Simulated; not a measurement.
# Nb6Sn2, BLYP: a self-consistent calculation at fixed positions

Program: an electronic-structure code (development build), plane waves with its own PAW datasets. The cell is a known structure type with other elements put in, at an estimated volume. It was generated, and needn't be a real material.

## Input

Lengths are in Å, energies in eV and positions fractional. Keys for the starting density, mixing and convergence are left out.

```yaml
crystal:
  lattice:
    - [5.94661374, 0.0, 0.0]
    - [-2.97330737, 5.14992051, 0.0]
    - [0.0, 0.0, 4.75708259]
  atoms:
    - { symbol: Nb, position: [0.84, 0.68, 0.25] }
    - { symbol: Nb, position: [0.16, 0.84, 0.75] }
    - { symbol: Nb, position: [0.32, 0.16, 0.25] }
    - { symbol: Nb, position: [0.16, 0.32, 0.75] }
    - { symbol: Nb, position: [0.84, 0.16, 0.25] }
    - { symbol: Nb, position: [0.68, 0.84, 0.75] }
    - { symbol: Sn, position: [0.3333, 0.6667, 0.25] }
    - { symbol: Sn, position: [0.6666, 0.3333, 0.75] }
kpoints:
  mp_grid: { grid: [4, 4, 4], shift: [0.0, 0.0, 0.5] }
magnetization:
  spin_polarized: false
scf:
  occupations: { method: gaussian, width: 0.0295 }
  lower_state_search: "off"
hamiltonian:
  pseudopotentials: { kind: paw }
  xc: blyp
basis:
  ecutwfc: 420
```

## Result

- Free energy: -39470.8958 eV per cell, -4933.8620 eV per atom (its zero depends on the PAW datasets)
- Energy extrapolated to zero smearing: -39470.8936 eV per cell
- Valence electrons: 106
- k-points at the start of the run: 14
- Spin: not polarised

Electrons near each atom are the smooth valence density's integral over a sphere (radii in Å: Nb 1.40, Sn 1.40). The spheres may overlap, only waves up to 11 Å⁻¹ are summed, and the values aren't ionic charges.

| Atom | Electrons |
|---|---|
| Nb 1 | 11.53 |
| Nb 2 | 11.53 |
| Nb 3 | 11.53 |
| Nb 4 | 11.53 |
| Nb 5 | 11.53 |
| Nb 6 | 11.53 |
| Sn 7 | 12.66 |
| Sn 8 | 12.66 |

Long-wave Fourier components of the smooth valence density, as its integral over the cell times exp(-iG·r), in electrons:

| h k l | d, Å | Re | Im |
|---|---|---|---|
| 0 1 0 | 5.150 | 1.99 | 0.00 |
| 1 0 0 | 5.150 | 1.98 | 0.00 |
| 1 -1 0 | 5.150 | 1.98 | 0.00 |
| 0 1 1 | 3.494 | 3.57 | 0.00 |
| 0 1 -1 | 3.494 | -3.57 | 0.00 |
| 1 0 1 | 3.494 | -3.56 | -0.01 |
| 1 0 -1 | 3.494 | 3.56 | 0.01 |
| 1 -1 1 | 3.494 | 3.56 | 0.01 |
| 1 -1 -1 | 3.494 | -3.56 | -0.01 |
| 1 -2 0 | 2.973 | 3.07 | 0.01 |
| 1 1 0 | 2.973 | 3.07 | 0.01 |
| 2 -1 0 | 2.973 | 3.07 | 0.01 |
| 0 2 0 | 2.575 | -24.0 | 0.00 |
| 2 0 0 | 2.575 | -24.0 | 0.00 |

This state isn't known to be the ground state.
